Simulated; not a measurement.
# Br8Mo2, PBE: a self-consistent calculation at fixed positions

Program: an electronic-structure code (development build), plane waves with its own PAW datasets. The cell is a slab in vacuum. It was generated, and needn't be a real material.

## Input

Lengths are in Å, energies in eV and positions fractional. Keys for the starting density, mixing and convergence are left out.

```yaml
crystal:
  lattice:
    - [7.196178, 0.0, 0.0]
    - [1.952163, -6.91273, 0.0]
    - [0.0, 0.0, 20.47986845]
  atoms:
    - { symbol: Br, position: [0.375919, 0.450518, 0.42375084] }
    - { symbol: Br, position: [0.682086, 0.148999, 0.53359067] }
    - { symbol: Br, position: [0.024723, 0.826868, 0.42303343] }
    - { symbol: Br, position: [0.442293, 0.945176, 0.41953487] }
    - { symbol: Br, position: [0.212225, 0.074989, 0.5723652] }
    - { symbol: Br, position: [0.121682, 0.573017, 0.5588675] }
    - { symbol: Br, position: [0.589396, 0.685487, 0.58117377] }
    - { symbol: Br, position: [0.90324, 0.405899, 0.46068687] }
    - { symbol: Mo, position: [0.725464, 0.222234, 0.41504173] }
    - { symbol: Mo, position: [0.881049, 0.35769, 0.58495827] }
kpoints:
  mp_grid: { grid: [3, 3, 1], shift: [0.0, 0.5, 0.0] }
magnetization:
  spin_polarized: false
scf:
  occupations: { method: methfessel_paxton, width: 0.0803 }
  lower_state_search: "off"
hamiltonian:
  pseudopotentials: { kind: paw }
  xc: pbe
efield:
  axis: 3
  dipole_correction: true
  amplitude: -0.113
basis:
  ecutwfc: 420
```

## Result

- Free energy: -32174.8744 eV per cell, -3217.4874 eV per atom (its zero depends on the PAW datasets)
- Energy extrapolated to zero smearing: -32174.8728 eV per cell
- Valence electrons: 84
- k-points at the start of the run: 5
- Spin: not polarised

Electrons near each atom are the smooth valence density's integral over a sphere (radii in Å: Br 1.40, Mo 1.40). The spheres may overlap, only waves up to 11 Å⁻¹ are summed, and the values aren't ionic charges.

| Atom | Electrons |
|---|---|
| Br 1 | 5.95 |
| Br 2 | 6.08 |
| Br 3 | 5.89 |
| Br 4 | 5.90 |
| Br 5 | 5.95 |
| Br 6 | 5.97 |
| Br 7 | 5.95 |
| Br 8 | 6.24 |
| Mo 9 | 12.40 |
| Mo 10 | 12.24 |

Long-wave Fourier components of the smooth valence density, as the integral over the cell of the density times exp(-iG·r), in electrons:

| h k l | d, Å | Re | Im |
|---|---|---|---|
| 0 0 1 | 20.480 | -73.9 | -1.05 |
| 0 0 2 | 10.240 | 47.4 | 1.52 |
| 1 0 0 | 6.925 | 6.03 | 14.8 |
| 0 1 0 | 6.913 | -6.37 | -18.2 |
| 0 0 3 | 6.827 | -14.3 | -1.13 |
| 1 0 1 | 6.560 | -4.96 | -7.64 |
| 1 0 -1 | 6.560 | -6.31 | -18.4 |
| 0 1 1 | 6.550 | 4.90 | 11.1 |
| 0 1 -1 | 6.550 | 6.60 | 21.4 |
| 1 0 2 | 5.737 | 3.18 | -0.44 |
| 1 0 -2 | 5.737 | 5.81 | 17.2 |
| 1 1 0 | 5.733 | 9.75 | -7.95 |
| 0 1 2 | 5.729 | -2.67 | -2.63 |
| 0 1 -2 | 5.729 | -5.46 | -19.1 |

This state isn't known to be the ground state.
